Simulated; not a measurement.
# MgB2, r2SCAN: a self-consistent calculation at fixed positions

Program: an electronic-structure code (development build), plane waves with its own PAW datasets. The cell is strained, with displaced atoms. It was generated, and needn't be a real material.

## Input

Lengths are in Å, energies in eV and positions fractional. Keys for the starting density, mixing and convergence are left out.

```yaml
crystal:
  lattice:
    - [3.174424, -0.08356, -0.051811]
    - [-1.659577, 2.681311, 0.031239]
    - [-0.059167, 0.007033, 3.523551]
  atoms:
    - { symbol: Mg, position: [0.982149, 0.997722, 0.012338] }
    - { symbol: B, position: [0.315222, 0.66944, 0.490949] }
    - { symbol: B, position: [0.707934, 0.369732, 0.492746] }
kpoints:
  mp_grid: { grid: [7, 7, 5], shift: [0.5, 0.5, 0.0] }
magnetization:
  spin_polarized: false
scf:
  occupations: { method: fermi_dirac }
  lower_state_search: "off"
hamiltonian:
  pseudopotentials: { kind: paw }
  xc: r2scan
basis:
  ecutwfc: 500
```

## Result

- Free energy: -2239.8247 eV per cell, -746.6082 eV per atom (its zero depends on the PAW datasets)
- Energy extrapolated to zero smearing: -2239.8182 eV per cell
- Valence electrons: 16
- k-points at the start of the run: 123
- Spin: not polarised

Electrons near each atom are the smooth valence density's integral over a sphere (radii in Å: Mg 1.40, B 1.15). The spheres may overlap, only waves up to 11 Å⁻¹ are summed, and the values aren't ionic charges.

| Atom | Electrons |
|---|---|
| Mg 1 | 9.27 |
| B 2 | 3.20 |
| B 3 | 3.21 |

Long-wave Fourier components of the smooth valence density, as its integral over the cell times exp(-iG·r), in electrons:

| h k l | d, Å | Re | Im |
|---|---|---|---|
| 0 0 1 | 3.522 | 3.99 | -0.79 |
| 1 -1 0 | 2.783 | 5.35 | 0.60 |
| 1 0 0 | 2.655 | 5.96 | 0.81 |
| 0 1 0 | 2.637 | 5.33 | 0.27 |
| 1 -1 -1 | 2.217 | 6.90 | 1.07 |
| 1 -1 1 | 2.152 | 6.81 | 0.20 |
| 1 0 -1 | 2.147 | 6.28 | 1.08 |
| 0 1 1 | 2.114 | 6.69 | -0.43 |
| 0 1 -1 | 2.108 | 6.64 | 0.41 |
| 1 0 1 | 2.094 | 6.24 | 0.20 |
| 0 0 2 | 1.761 | 5.76 | -0.74 |
| 2 -1 0 | 1.585 | 4.73 | 1.01 |
| 1 -2 0 | 1.573 | 4.94 | 0.43 |
| 1 -1 -2 | 1.509 | 4.33 | 1.17 |

This state isn't known to be the ground state.
